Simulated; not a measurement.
# Se6P2Hg2, r2SCAN: a self-consistent calculation at fixed positions

Program: an electronic-structure code (development build), plane waves with its own PAW datasets. The cell is a known structure type with other elements put in, at an estimated volume. It was generated, and needn't be a real material.

## Input

Lengths are in Å, energies in eV and positions fractional. Keys for the starting density, mixing and convergence are left out.

```yaml
crystal:
  lattice:
    - [6.496972, 0.0, 0.0]
    - [-3.169726, 5.683188, 0.0]
    - [-2.00261, -2.034138, 6.83294]
  atoms:
    - { symbol: Se, position: [0.0761, 0.3345, 0.1901] }
    - { symbol: Se, position: [0.9239, 0.6655, 0.8099] }
    - { symbol: Se, position: [0.2883, 0.2543, 0.7368] }
    - { symbol: Se, position: [0.7117, 0.7457, 0.2632] }
    - { symbol: Se, position: [0.5024, 0.1401, 0.2804] }
    - { symbol: Se, position: [0.4976, 0.8599, 0.7196] }
    - { symbol: P, position: [0.4546, 0.4375, 0.3312] }
    - { symbol: P, position: [0.5454, 0.5625, 0.6688] }
    - { symbol: Hg, position: [0.8822, 0.2511, 0.661] }
    - { symbol: Hg, position: [0.1178, 0.7489, 0.339] }
kpoints:
  mp_grid: { grid: [4, 4, 3], shift: [0.5, 0.5, 0.5] }
magnetization:
  spin_polarized: false
scf:
  occupations: { method: fermi_dirac }
  lower_state_search: "off"
hamiltonian:
  pseudopotentials: { kind: paw }
  xc: r2scan
basis:
  ecutwfc: 500
```

## Result

- Free energy: -62044.2474 eV per cell, -6204.4247 eV per atom (its zero depends on the PAW datasets)
- Energy extrapolated to zero smearing: -62044.2473 eV per cell
- Valence electrons: 146
- k-points at the start of the run: 24
- Spin: not polarised

Electrons near each atom are the smooth valence density's integral over a sphere (radii in Å: Se 1.40, P 1.39, Hg 1.40). The spheres may overlap, only waves up to 11 Å⁻¹ are summed, and the values aren't ionic charges.

| Atom | Electrons |
|---|---|
| Se 1 | 15.18 |
| Se 2 | 15.18 |
| Se 3 | 15.20 |
| Se 4 | 15.20 |
| Se 5 | 15.17 |
| Se 6 | 15.17 |
| P 7 | 5.36 |
| P 8 | 5.36 |
| Hg 9 | 18.55 |
| Hg 10 | 18.55 |

Long-wave Fourier components of the smooth valence density, as the integral over the cell of the density times exp(-iG·r), in electrons:

| h k l | d, Å | Re | Im |
|---|---|---|---|
| 0 0 1 | 6.833 | -20.2 | 0.00 |
| 1 -1 0 | 5.577 | -8.31 | 0.00 |
| 0 1 0 | 5.447 | -3.91 | 0.00 |
| 1 0 0 | 5.266 | 8.56 | 0.00 |
| 1 0 -1 | 5.214 | 10.4 | 0.00 |
| 0 1 -1 | 5.013 | -15.7 | 0.00 |
| 1 -1 -1 | 4.554 | 19.2 | 0.00 |
| 1 -1 1 | 4.120 | -0.51 | 0.00 |
| 0 1 1 | 3.767 | 3.86 | 0.00 |
| 1 0 1 | 3.577 | -0.16 | 0.00 |
| 1 0 -2 | 3.528 | -1.21 | 0.00 |
| 0 0 2 | 3.417 | -76.0 | 0.00 |
| 0 1 -2 | 3.357 | 31.5 | 0.00 |
| 1 1 -1 | 3.283 | -32.8 | 0.00 |

This state isn't known to be the ground state.
